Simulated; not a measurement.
# Sr8Cu12S8O8, r2SCAN: a self-consistent calculation at fixed positions

Program: an electronic-structure code (development build), plane waves with its own PAW datasets. The cell is a slab in vacuum. It was generated, and needn't be a real material.

## Input

Lengths are in Å, energies in eV and positions fractional. Keys for the starting density, mixing and convergence are left out.

```yaml
crystal:
  lattice:
    - [4.011835, 0.0, 0.0]
    - [-1.866585, -9.035802, 0.0]
    - [0.0, 0.0, 31.90009726]
  atoms:
    - { symbol: Sr, position: [0.445427, 0.893428, 0.33376946] }
    - { symbol: Sr, position: [0.451478, 0.001692, 0.46564575] }
    - { symbol: Sr, position: [0.455043, 0.055755, 0.58476572] }
    - { symbol: Sr, position: [0.498974, 0.183798, 0.7007831] }
    - { symbol: Sr, position: [0.607779, 0.213033, 0.31001157] }
    - { symbol: Sr, position: [0.64474, 0.328999, 0.44033571] }
    - { symbol: Sr, position: [0.615076, 0.440624, 0.55846155] }
    - { symbol: Sr, position: [0.620351, 0.538248, 0.68798385] }
    - { symbol: Cu, position: [0.986163, 0.996281, 0.26816784] }
    - { symbol: Cu, position: [0.097555, 0.100676, 0.38592624] }
    - { symbol: Cu, position: [0.015564, 0.201121, 0.50985205] }
    - { symbol: Cu, position: [0.012197, 0.301521, 0.62969744] }
    - { symbol: S, position: [0.880577, 0.680149, 0.2905779] }
    - { symbol: S, position: [0.874251, 0.78235, 0.40553848] }
    - { symbol: S, position: [0.867512, 0.881611, 0.52619858] }
    - { symbol: S, position: [0.882579, 0.981545, 0.6533609] }
    - { symbol: S, position: [0.20621, 0.459771, 0.37027337] }
    - { symbol: S, position: [0.210467, 0.539537, 0.49290028] }
    - { symbol: S, position: [0.185607, 0.639992, 0.61002168] }
    - { symbol: S, position: [0.204469, 0.728987, 0.73354313] }
    - { symbol: Cu, position: [0.270009, 0.543436, 0.29435011] }
    - { symbol: Cu, position: [0.276302, 0.627788, 0.41621554] }
    - { symbol: Cu, position: [0.306188, 0.771727, 0.54630531] }
    - { symbol: Cu, position: [0.293467, 0.853802, 0.65649525] }
    - { symbol: Cu, position: [0.750021, 0.584689, 0.36022902] }
    - { symbol: Cu, position: [0.777854, 0.691565, 0.47536645] }
    - { symbol: Cu, position: [0.780295, 0.801546, 0.59790922] }
    - { symbol: Cu, position: [0.845244, 0.918536, 0.72314766] }
    - { symbol: O, position: [0.50049, 0.998693, 0.26645687] }
    - { symbol: O, position: [0.478834, 0.113659, 0.38210081] }
    - { symbol: O, position: [0.519628, 0.224804, 0.51110201] }
    - { symbol: O, position: [0.580527, 0.339956, 0.63070874] }
    - { symbol: O, position: [0.000988, 0.078253, 0.32785961] }
    - { symbol: O, position: [0.970906, 0.162024, 0.4468053] }
    - { symbol: O, position: [0.079964, 0.253937, 0.57348171] }
    - { symbol: O, position: [0.074186, 0.373339, 0.69770799] }
kpoints:
  mp_grid: { grid: [5, 2, 1], shift: [0.0, 0.0, 0.0] }
magnetization:
  spin_polarized: false
scf:
  occupations: { method: gaussian, width: 0.135 }
  lower_state_search: "off"
hamiltonian:
  pseudopotentials: { kind: paw }
  xc: r2scan
efield:
  axis: 3
  dipole_correction: true
basis:
  ecutwfc: 500
```

## Result

- Free energy: -119832.7481 eV per cell, -3328.6874 eV per atom (its zero depends on the PAW datasets)
- Energy extrapolated to zero smearing: -119832.6934 eV per cell
- Valence electrons: 404
- k-points at the start of the run: 6
- Spin: not polarised

Electrons near each atom are the smooth valence density's integral over a sphere (radii in Å: Sr 1.40, Cu 1.40, S 1.32, O 0.95). The spheres may overlap, only waves up to 11 Å⁻¹ are summed, and the values aren't ionic charges.

| Atom | Electrons |
|---|---|
| Sr 1 | 8.15 |
| Sr 2 | 8.15 |
| Sr 3 | 8.08 |
| Sr 4 | 8.05 |
| Sr 5 | 8.21 |
| Sr 6 | 8.17 |
| Sr 7 | 8.10 |
| Sr 8 | 8.06 |
| Cu 9 | 18.55 |
| Cu 10 | 20.15 |
| Cu 11 | 18.75 |
| Cu 12 | 18.94 |
| S 13 | 5.38 |
| S 14 | 5.46 |
| S 15 | 5.55 |
| S 16 | 5.57 |
| S 17 | 5.57 |
| S 18 | 5.40 |
| S 19 | 5.42 |
| S 20 | 5.21 |
| Cu 21 | 18.40 |
| Cu 22 | 18.77 |
| Cu 23 | 18.76 |
| Cu 24 | 18.65 |
| Cu 25 | 18.80 |
| Cu 26 | 18.55 |
| Cu 27 | 18.63 |
| Cu 28 | 18.29 |
| O 29 | 5.67 |
| O 30 | 5.98 |
| O 31 | 5.71 |
| O 32 | 5.67 |
| O 33 | 5.73 |
| O 34 | 5.72 |
| O 35 | 5.67 |
| O 36 | 5.59 |

Long-wave Fourier components of the smooth valence density, as its integral over the cell times exp(-iG·r), in electrons:

| h k l | d, Å | Re | Im |
|---|---|---|---|
| 0 0 1 | 31.900 | -262 | -9.29 |
| 0 0 2 | 15.950 | 9.55 | -0.12 |
| 0 0 3 | 10.633 | 83.7 | 13.3 |
| 0 1 0 | 9.036 | 29.5 | 27.5 |
| 0 1 1 | 8.694 | -10.8 | -4.13 |
| 0 1 -1 | 8.694 | -2.59 | -22.8 |
| 0 0 4 | 7.975 | -11.4 | -7.74 |
| 0 1 2 | 7.862 | -19.8 | -23.3 |
| 0 1 -2 | 7.862 | -21.7 | 10.7 |
| 0 1 3 | 6.886 | 6.21 | 17.5 |
| 0 1 -3 | 6.886 | 3.62 | -8.75 |
| 0 0 5 | 6.380 | -37.9 | -6.93 |
| 0 1 4 | 5.979 | 26.4 | 5.81 |
| 0 1 -4 | 5.979 | 17.9 | 5.73 |

This state isn't known to be the ground state.
